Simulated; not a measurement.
# CsBr, PBE: a self-consistent calculation at fixed positions

Program: an electronic-structure code (development build), plane waves with its own PAW datasets. The cell is a known structure type with other elements put in, then strained and with its atoms displaced. It was generated, and needn't be a real material.

## Input

Lengths are in Å, energies in eV and positions fractional. Keys for the starting density, mixing and convergence are left out.

```yaml
crystal:
  lattice:
    - [4.158293, -0.024013, -0.076978]
    - [-0.024013, 4.134258, -0.051181]
    - [-0.076978, -0.051181, 4.169599]
  atoms:
    - { symbol: Cs, position: [0.048592, 0.003704, 0.980296] }
    - { symbol: Br, position: [0.540828, 0.556062, 0.492869] }
kpoints:
  mp_grid: { grid: [4, 4, 4], shift: [0.5, 0.0, 0.0] }
magnetization:
  spin_polarized: false
scf:
  occupations: { method: fermi_dirac, width: 0.0808 }
  lower_state_search: "off"
hamiltonian:
  pseudopotentials: { kind: paw }
  xc: pbe
basis:
  ecutwfc: 420
```

## Result

- Free energy: -8457.3312 eV per cell, -4228.6656 eV per atom (its zero depends on the PAW datasets)
- Energy extrapolated to zero smearing: -8457.3312 eV per cell
- Valence electrons: 16
- k-points at the start of the run: 32
- Spin: not polarised

Electrons near each atom are the smooth valence density's integral over a sphere (radii in Å: Cs 1.40, Br 1.40). The spheres may overlap, only waves up to 11 Å⁻¹ are summed, and the values aren't ionic charges.

| Atom | Electrons |
|---|---|
| Cs 1 | 6.71 |
| Br 2 | 6.12 |

Long-wave Fourier components of the smooth valence density, as its integral over the cell times exp(-iG·r), in electrons:

| h k l | d, Å | Re | Im |
|---|---|---|---|
| 0 0 1 | 4.167 | 0.28 | 0.40 |
| 1 0 0 | 4.156 | 0.24 | -0.31 |
| 0 1 0 | 4.133 | 0.59 | 1.45 |
| 1 0 -1 | 2.999 | 5.49 | -2.10 |
| 0 1 -1 | 2.972 | 5.53 | -1.54 |
| 1 -1 0 | 2.949 | 5.56 | -0.53 |
| 1 1 0 | 2.913 | 4.90 | -2.48 |
| 0 1 1 | 2.898 | 5.34 | -0.55 |
| 1 0 1 | 2.889 | 5.33 | -1.06 |
| 1 1 -1 | 2.438 | 0.21 | 0.28 |
| 1 -1 -1 | 2.417 | -0.10 | -0.75 |
| 1 -1 1 | 2.397 | 0.03 | -0.49 |
| 1 1 1 | 2.340 | 0.22 | 0.49 |
| 0 0 2 | 2.083 | 1.69 | 0.28 |

This state isn't known to be the ground state.
